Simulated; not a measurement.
# Ba2Co2S4, r2SCAN: a self-consistent calculation at fixed positions

Program: an electronic-structure code (development build), plane waves with its own PAW datasets. The cell is a slab in vacuum. It was generated, and needn't be a real material.

## Input

Lengths are in Å, energies in eV and positions fractional. Keys for the starting density, mixing and convergence are left out.

```yaml
crystal:
  lattice:
    - [8.91783, 0.0, 0.0]
    - [0.006736, -4.537329, 0.0]
    - [0.0, 0.0, 19.39969187]
  atoms:
    - { symbol: Ba, position: [0.192775, 0.749586, 0.43815129] }
    - { symbol: Ba, position: [0.804542, 0.237508, 0.5551208] }
    - { symbol: Co, position: [0.58114, 0.776075, 0.44061744] }
    - { symbol: Co, position: [0.414527, 0.259112, 0.56184871] }
    - { symbol: S, position: [0.856734, 0.729067, 0.43928675] }
    - { symbol: S, position: [0.139368, 0.241711, 0.56028836] }
    - { symbol: S, position: [0.501361, 0.734167, 0.55788782] }
    - { symbol: S, position: [0.498673, 0.265442, 0.44928259] }
  symmetry: { detect: false, time_reversal: true }
kpoints:
  mp_grid: { grid: [2, 4, 1], shift: [0.0, 0.5, 0.0] }
magnetization:
  spin_polarized: true
scf:
  occupations: { method: fermi_dirac, width: 0.1423 }
  lower_state_search: "off"
hamiltonian:
  pseudopotentials: { kind: paw }
  xc: r2scan
efield:
  axis: 3
  dipole_correction: true
basis:
  ecutwfc: 500
```

## Result

- Free energy: -25822.7927 eV per cell, -3227.8491 eV per atom (its zero depends on the PAW datasets)
- Energy extrapolated to zero smearing: -25822.7690 eV per cell
- Valence electrons: 78
- k-points at the start of the run: 4
- Spin: collinear
- Total spin moment of the cell: about 0.0 μB

Electrons near each atom are the smooth valence density's integral over a sphere (radii in Å: Ba 1.40, Co 1.39, S 1.32). The spheres may overlap, only waves up to 11 Å⁻¹ are summed, and the values aren't ionic charges. The spin moments are the program's own, from other spheres that don't overlap.

| Atom | Electrons | Spin moment, μB |
|---|---|---|
| Ba 1 | 7.31 | -0.01 |
| Ba 2 | 7.32 | 0.01 |
| Co 3 | 16.22 | -2.36 |
| Co 4 | 16.27 | 2.35 |
| S 5 | 5.28 | -0.09 |
| S 6 | 5.26 | 0.09 |
| S 7 | 5.39 | 0.01 |
| S 8 | 5.41 | -0.01 |

Long-wave Fourier components of the smooth valence density, as its integral over the cell times exp(-iG·r), in electrons:

| h k l | d, Å | Re | Im |
|---|---|---|---|
| 0 0 1 | 19.400 | -71.4 | 0.12 |
| 0 0 2 | 9.700 | 53.7 | -0.20 |
| 1 0 0 | 8.918 | -26.3 | -0.21 |
| 1 0 1 | 8.103 | 28.3 | -0.42 |
| 1 0 -1 | 8.103 | 20.4 | 0.53 |
| 1 0 2 | 6.565 | -26.2 | 1.06 |
| 1 0 -2 | 6.565 | -11.6 | -0.33 |
| 0 0 3 | 6.467 | -29.7 | 0.20 |
| 1 0 3 | 5.235 | 20.5 | -1.40 |
| 1 0 -3 | 5.235 | 1.59 | -0.33 |
| 0 0 4 | 4.850 | 5.08 | -0.08 |
| 0 1 0 | 4.537 | 0.79 | -0.17 |
| 2 0 0 | 4.459 | 12.6 | 0.20 |
| 0 1 1 | 4.418 | 14.2 | -0.50 |

This state isn't known to be the ground state.
